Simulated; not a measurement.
# Li3SmBi2, LDA with spin-orbit coupling: a self-consistent calculation at fixed positions

Program: an electronic-structure code (development build), plane waves with its own PAW datasets. The cell is strained, with displaced atoms. It was generated, and needn't be a real material.

## Input

Lengths are in Å, energies in eV and positions fractional. Keys for the starting density, mixing and convergence are left out.

```yaml
crystal:
  lattice:
    - [2.373894, 4.082831, -0.022902]
    - [-2.36048, 4.075086, -0.000909]
    - [-0.034899, -0.021814, 7.467179]
  atoms:
    - { symbol: Li, position: [0.318809, 0.337807, 0.679567] }
    - { symbol: Li, position: [0.650848, 0.637595, 0.365332] }
    - { symbol: Li, position: [0.06076, 0.0245, 0.512904] }
    - { symbol: Sm, position: [0.011946, 0.010725, 0.996503], spin: 5, spin_axis: [-0.00467, -0.00292, 0.99998] }
    - { symbol: Bi, position: [0.35824, 0.307226, 0.22889] }
    - { symbol: Bi, position: [0.652311, 0.613887, 0.744831] }
kpoints:
  mp_grid: { grid: [5, 5, 3], shift: [0.5, 0.0, 0.0] }
magnetization:
  noncollinear: true
  spin_orbit: true
scf:
  occupations: { method: fermi_dirac, width: 0.0525 }
hamiltonian:
  pseudopotentials: { kind: paw_fr }
  xc: lda
basis:
  ecutwfc: 420
```

## Result

- Free energy: -32917.0833 eV per cell, -5486.1806 eV per atom (its zero depends on the PAW datasets)
- Energy extrapolated to zero smearing: -32917.0266 eV per cell
- Valence electrons: 55
- k-points at the start of the run: 75
- Spin: spinor wavefunctions
- Total spin moment of the cell: about (4.0, -2.1, 3.1) μB

Electrons near each atom are the smooth valence density's integral over a sphere (radii in Å: Li 1.40, Sm 1.40, Bi 1.40). The spheres may overlap, only waves up to 11 Å⁻¹ are summed, and the values aren't ionic charges. The spin moments are the program's own, under a smooth weight round each atom that overlaps its neighbours', so an atom can show some of a neighbour's spin and they needn't add up to the total.

| Atom | Electrons | Spin moment (x, y, z), μB |
|---|---|---|
| Li 1 | 2.77 | -0.01, 0.00, -0.01 |
| Li 2 | 2.69 | -0.01, 0.01, -0.01 |
| Li 3 | 2.53 | -0.01, 0.00, 0.00 |
| Sm 4 | 13.73 | 3.79, -1.99, 2.97 |
| Bi 5 | 13.05 | -0.02, 0.01, -0.01 |
| Bi 6 | 13.11 | -0.02, 0.01, -0.01 |

Long-wave Fourier components of the smooth valence density, as its integral over the cell times exp(-iG·r), in electrons:

| h k l | d, Å | Re | Im |
|---|---|---|---|
| 0 0 1 | 7.467 | 9.92 | 1.04 |
| 1 0 0 | 4.100 | -1.78 | -1.41 |
| 0 1 0 | 4.089 | -0.99 | -4.21 |
| 1 1 0 | 4.079 | 4.72 | -4.39 |
| 0 0 2 | 3.733 | -8.36 | -2.63 |
| 1 0 -1 | 3.611 | 21.0 | -2.50 |
| 0 1 1 | 3.594 | -2.97 | -5.49 |
| 1 1 -1 | 3.588 | -6.10 | -1.95 |
| 0 1 -1 | 3.579 | 21.4 | 1.40 |
| 1 0 1 | 3.578 | -3.24 | -0.60 |
| 1 1 1 | 3.571 | 23.0 | 5.05 |
| 1 0 -2 | 2.776 | 22.6 | -1.98 |
| 0 1 2 | 2.764 | 14.3 | 2.42 |
| 1 1 -2 | 2.762 | 10.4 | -3.07 |

This state isn't known to be the ground state. An open f shell has many self-consistent states, and a run often ends in a higher one.
